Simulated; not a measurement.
# Cr2S2, LC-ωPBE: a self-consistent calculation at fixed positions

Program: an electronic-structure code (development build), plane waves with its own PAW datasets. The cell is a known structure type with other elements put in, at an estimated volume. It was generated, and needn't be a real material.

## Input

Lengths are in Å, energies in eV and positions fractional. Keys for the starting density, mixing and convergence are left out.

```yaml
crystal:
  lattice:
    - [3.242472, 0.0, 0.0]
    - [-1.621236, 2.808066, 0.0]
    - [0.0, 0.0, 6.347443]
  atoms:
    - { symbol: Cr, position: [0.3333, 0.6667, 0.25], spin: 3.0 }
    - { symbol: Cr, position: [0.6666, 0.3333, 0.75], spin: 3.0 }
    - { symbol: S, position: [0.0, 0.0, 0.0] }
    - { symbol: S, position: [0.0, 0.0, 0.5] }
kpoints:
  mp_grid: { grid: [6, 6, 3], shift: [0, 0, 0] }
magnetization:
  spin_polarized: true
scf:
  occupations: { method: gaussian, width: 0.2548 }
hamiltonian:
  pseudopotentials: { kind: paw }
  xc: lc_wpbe
basis:
  ecutwfc: 420
```

## Result

- Free energy: -8563.9017 eV per cell, -2140.9754 eV per atom (its zero depends on the PAW datasets)
- Energy extrapolated to zero smearing: -8563.9017 eV per cell
- Valence electrons: 40
- k-points at the start of the run: 26
- Spin: collinear
- Total spin moment of the cell: about 8.0 μB

Electrons near each atom are the smooth valence density's integral over a sphere (radii in Å: Cr 1.40, S 1.32). The spheres may overlap, only waves up to 11 Å⁻¹ are summed, and the values aren't ionic charges. The spin moments are the program's own, from other spheres that don't overlap.

| Atom | Electrons | Spin moment, μB |
|---|---|---|
| Cr 1 | 13.31 | 3.45 |
| Cr 2 | 13.31 | 3.45 |
| S 3 | 5.73 | 0.02 |
| S 4 | 5.73 | 0.02 |

Long-wave Fourier components of the smooth valence density, as its integral over the cell times exp(-iG·r), in electrons:

| h k l | d, Å | Re | Im |
|---|---|---|---|
| 0 0 2 | 3.174 | -13.4 | 0.00 |
| 0 1 0 | 2.808 | -4.17 | 0.00 |
| 1 0 0 | 2.808 | -4.19 | 0.02 |
| 1 -1 0 | 2.808 | -4.19 | 0.02 |
| 0 1 1 | 2.568 | 14.6 | 0.00 |
| 0 1 -1 | 2.568 | -14.6 | 0.00 |
| 1 0 1 | 2.568 | -14.6 | -0.08 |
| 1 0 -1 | 2.568 | 14.6 | 0.08 |
| 1 -1 1 | 2.568 | 14.6 | 0.08 |
| 1 -1 -1 | 2.568 | -14.6 | -0.08 |
| 0 1 2 | 2.103 | 9.08 | 0.00 |
| 0 1 -2 | 2.103 | 9.08 | 0.00 |
| 1 0 2 | 2.103 | 9.08 | -0.03 |
| 1 0 -2 | 2.103 | 9.08 | -0.03 |

This state isn't known to be the ground state. A hybrid can settle in a wrong state on a partly filled d or f shell, so these values are doubtful.
